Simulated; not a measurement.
# Ca6Au6, r2SCAN: a self-consistent calculation at fixed positions

Program: an electronic-structure code (development build), plane waves with its own PAW datasets. The cell is a slab in vacuum. It was generated, and needn't be a real material.

## Input

Lengths are in Å, energies in eV and positions fractional. Keys for the starting density, mixing and convergence are left out.

```yaml
crystal:
  lattice:
    - [4.112225, 0.0, 0.0]
    - [2.057805, 3.563184, 0.0]
    - [0.0, 0.0, 29.680074]
  atoms:
    - { symbol: Ca, position: [0.053556, 0.090171, 0.031094] }
    - { symbol: Ca, position: [0.409634, 0.424676, 0.14446] }
    - { symbol: Ca, position: [0.680107, 0.768231, 0.254592] }
    - { symbol: Ca, position: [0.087597, 0.070096, 0.371639] }
    - { symbol: Ca, position: [0.445245, 0.374793, 0.481403] }
    - { symbol: Ca, position: [0.716652, 0.758613, 0.597489] }
    - { symbol: Au, position: [0.75386, 0.763561, 0.088571] }
    - { symbol: Au, position: [0.057476, 0.071799, 0.200832] }
    - { symbol: Au, position: [0.440241, 0.425586, 0.310626] }
    - { symbol: Au, position: [0.628045, 0.798984, 0.420773] }
    - { symbol: Au, position: [0.978742, 0.106263, 0.536682] }
    - { symbol: Au, position: [0.347757, 0.452522, 0.653743] }
kpoints:
  mp_grid: { grid: [5, 5, 1], shift: [0.0, 0.0, 0.0] }
magnetization:
  spin_polarized: false
scf:
  occupations: { method: fermi_dirac }
  lower_state_search: "off"
hamiltonian:
  pseudopotentials: { kind: paw }
  xc: r2scan
basis:
  ecutwfc: 500
```

## Result

- Free energy: -89916.4055 eV per cell, -7493.0338 eV per atom (its zero depends on the PAW datasets)
- Energy extrapolated to zero smearing: -89916.2937 eV per cell
- Valence electrons: 174
- k-points at the start of the run: 13
- Spin: not polarised

Electrons near each atom are the smooth valence density's integral over a sphere (radii in Å: Ca 1.40, Au 1.40). The spheres may overlap, only waves up to 11 Å⁻¹ are summed, and the values aren't ionic charges.

| Atom | Electrons |
|---|---|
| Ca 1 | 8.38 |
| Ca 2 | 8.53 |
| Ca 3 | 8.58 |
| Ca 4 | 8.67 |
| Ca 5 | 8.61 |
| Ca 6 | 8.48 |
| Au 7 | 17.95 |
| Au 8 | 17.97 |
| Au 9 | 17.93 |
| Au 10 | 18.02 |
| Au 11 | 17.96 |
| Au 12 | 17.82 |

Long-wave Fourier components of the smooth valence density, as its integral over the cell times exp(-iG·r), in electrons:

| h k l | d, Å | Re | Im |
|---|---|---|---|
| 0 0 1 | 29.680 | -40.3 | -57.0 |
| 0 0 2 | 14.840 | 8.97 | -34.4 |
| 0 0 3 | 9.893 | 3.13 | -1.88 |
| 0 0 4 | 7.420 | -14.3 | -6.77 |
| 0 0 5 | 5.936 | -1.78 | -16.7 |
| 0 0 6 | 4.947 | 1.19 | -4.70 |
| 0 0 7 | 4.240 | -12.8 | 7.35 |
| 0 0 8 | 3.710 | -17.6 | -17.5 |
| 0 1 0 | 3.563 | 4.91 | 1.22 |
| 1 1 0 | 3.562 | 9.52 | -0.19 |
| 1 0 0 | 3.561 | -7.49 | 5.28 |
| 0 1 1 | 3.538 | 8.79 | -4.99 |
| 0 1 -1 | 3.538 | 0.06 | 18.6 |
| 1 1 1 | 3.537 | -21.1 | -5.39 |

This state isn't known to be the ground state.
